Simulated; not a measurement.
# Tm4InGe4Ru2, a composed functional: a self-consistent calculation at fixed positions

Program: an electronic-structure code (development build), plane waves with its own PAW datasets. The cell is a known structure type with other elements put in, at an estimated volume. It was generated, and needn't be a real material.

## Input

Lengths are in Å, energies in eV and positions fractional. Keys for the starting density, mixing and convergence are left out.

```yaml
crystal:
  lattice:
    - [0.0, 4.194918, 0.0]
    - [7.663434, -2.097459, 0.0]
    - [2.218713, 0.0, -6.617604]
  atoms:
    - { symbol: Tm, position: [0.4094, 0.8188, 0.38885] }
    - { symbol: Tm, position: [0.5906, 0.1812, 0.61115] }
    - { symbol: Tm, position: [0.3447, 0.6894, 0.93666] }
    - { symbol: Tm, position: [0.6553, 0.3106, 0.06334] }
    - { symbol: In, position: [0.0, 0.0, 0.0] }
    - { symbol: Ge, position: [0.20088, 0.40176, 0.7371] }
    - { symbol: Ge, position: [0.79912, 0.59824, 0.2629] }
    - { symbol: Ge, position: [0.06519, 0.13038, 0.33771] }
    - { symbol: Ge, position: [0.93481, 0.86962, 0.66229] }
    - { symbol: Ru, position: [0.21809, 0.43618, 0.3616] }
    - { symbol: Ru, position: [0.78191, 0.56382, 0.6384] }
kpoints:
  mp_grid: { grid: [5, 3, 3], shift: [0.5, 0.5, 0.0] }
magnetization:
  spin_polarized: false
scf:
  occupations: { method: fermi_dirac }
  lower_state_search: "off"
hamiltonian:
  pseudopotentials: { kind: paw }
  xc: { exchange: { rpw86: 0.12, pbe: 0.88 }, correlation: vwn5 }
basis:
  ecutwfc: 420
```

## Result

- Free energy: -86873.4399 eV per cell, -7897.5854 eV per atom (its zero depends on the PAW datasets)
- Energy extrapolated to zero smearing: -86872.7021 eV per cell
- Valence electrons: 193
- k-points at the start of the run: 23
- Spin: not polarised

Electrons near each atom are the smooth valence density's integral over a sphere (radii in Å: Tm 1.40, In 1.40, Ge 1.40, Ru 1.40). The spheres may overlap, only waves up to 11 Å⁻¹ are summed, and the values aren't ionic charges.

| Atom | Electrons |
|---|---|
| Tm 1 | 21.03 |
| Tm 2 | 21.03 |
| Tm 3 | 21.02 |
| Tm 4 | 21.02 |
| In 5 | 11.59 |
| Ge 6 | 13.41 |
| Ge 7 | 13.41 |
| Ge 8 | 13.36 |
| Ge 9 | 13.36 |
| Ru 10 | 15.46 |
| Ru 11 | 15.46 |

Long-wave Fourier components of the smooth valence density, as its integral over the cell times exp(-iG·r), in electrons:

| h k l | d, Å | Re | Im |
|---|---|---|---|
| 0 1 0 | 7.266 | -16.7 | 0.00 |
| 0 0 1 | 6.618 | -16.1 | 0.00 |
| 0 1 1 | 5.918 | -7.17 | 0.00 |
| 0 1 -1 | 4.264 | -6.77 | 0.00 |
| 1 0 0 | 4.030 | -9.55 | 0.00 |
| 1 -1 0 | 4.030 | -9.55 | 0.00 |
| 0 2 1 | 3.723 | -6.74 | 0.00 |
| 0 2 0 | 3.633 | -17.7 | 0.00 |
| 1 0 1 | 3.586 | -5.20 | 0.00 |
| 1 -1 -1 | 3.586 | -5.20 | 0.00 |
| 0 1 2 | 3.454 | -16.9 | 0.00 |
| 1 0 -1 | 3.315 | 3.66 | 0.00 |
| 1 -1 1 | 3.315 | 3.66 | 0.00 |
| 0 0 2 | 3.309 | 4.13 | 0.00 |

This state isn't known to be the ground state.
